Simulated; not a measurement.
# As2C6N6, PBE: a self-consistent calculation at fixed positions

Program: an electronic-structure code (development build), plane waves with its own PAW datasets. The cell is disordered. It was generated, and needn't be a real material.

## Input

Lengths are in Å, energies in eV and positions fractional. Keys for the starting density, mixing and convergence are left out.

```yaml
crystal:
  lattice:
    - [6.611956, -0.980294, -0.479272]
    - [0.433864, 6.657217, -1.074926]
    - [-0.749408, 0.568851, 6.795796]
  atoms:
    - { symbol: As, position: [0.090908, 0.03416, 0.625258] }
    - { symbol: As, position: [0.191215, 0.918836, 0.108525] }
    - { symbol: C, position: [0.9276, 0.366996, 0.393959] }
    - { symbol: C, position: [0.464462, 0.197565, 0.94072] }
    - { symbol: "N", position: [0.930084, 0.574559, 0.861499] }
    - { symbol: "N", position: [0.686862, 0.531273, 0.114216] }
    - { symbol: C, position: [0.266396, 0.46826, 0.749924] }
    - { symbol: C, position: [0.29333, 0.472829, 0.136837] }
    - { symbol: "N", position: [0.569526, 0.466605, 0.470856] }
    - { symbol: "N", position: [0.707117, 0.859564, 0.755154] }
    - { symbol: "N", position: [0.736924, 0.236908, 0.72195] }
    - { symbol: "N", position: [0.587213, 0.818976, 0.352761] }
    - { symbol: C, position: [0.222498, 0.667712, 0.449675] }
    - { symbol: C, position: [0.777032, 0.041877, 0.137043] }
kpoints:
  mp_grid: { grid: [3, 3, 3], shift: [0.5, 0.0, 0.0] }
magnetization:
  spin_polarized: false
scf:
  occupations: { method: fermi_dirac }
  lower_state_search: "off"
hamiltonian:
  pseudopotentials: { kind: paw }
  xc: pbe
basis:
  ecutwfc: 420
```

## Result

- Free energy: -13450.3395 eV per cell, -960.7385 eV per atom (its zero depends on the PAW datasets)
- Energy extrapolated to zero smearing: -13450.0874 eV per cell
- Valence electrons: 84
- k-points at the start of the run: 14
- Spin: not polarised

Electrons near each atom are the smooth valence density's integral over a sphere (radii in Å: As 1.40, C 1.06, N 1.02). The spheres may overlap, only waves up to 11 Å⁻¹ are summed, and the values aren't ionic charges.

| Atom | Electrons |
|---|---|
| As 1 | 13.25 |
| As 2 | 13.26 |
| C 3 | 2.80 |
| C 4 | 2.84 |
| N 5 | 4.02 |
| N 6 | 4.00 |
| C 7 | 2.82 |
| C 8 | 2.81 |
| N 9 | 4.00 |
| N 10 | 4.00 |
| N 11 | 4.02 |
| N 12 | 4.02 |
| C 13 | 2.85 |
| C 14 | 2.81 |

Long-wave Fourier components of the smooth valence density, as its integral over the cell times exp(-iG·r), in electrons:

| h k l | d, Å | Re | Im |
|---|---|---|---|
| 0 1 0 | 6.708 | 10.6 | 3.84 |
| 0 0 1 | 6.702 | 1.17 | 2.40 |
| 1 0 0 | 6.553 | 8.47 | -6.27 |
| 1 0 -1 | 5.231 | 1.78 | -10.4 |
| 0 1 -1 | 4.993 | -7.39 | 0.39 |
| 1 -1 0 | 4.906 | 7.53 | -10.4 |
| 0 1 1 | 4.524 | 9.62 | 6.43 |
| 1 1 0 | 4.496 | 16.5 | -10.8 |
| 1 0 1 | 4.282 | -6.20 | 4.78 |
| 1 1 -1 | 4.139 | 1.03 | 8.72 |
| 1 -1 -1 | 4.111 | -5.17 | -16.7 |
| 1 -1 1 | 3.822 | -7.88 | -5.69 |
| 1 1 1 | 3.428 | -10.1 | 1.68 |
| 0 2 0 | 3.354 | 20.1 | 6.71 |

This state isn't known to be the ground state.
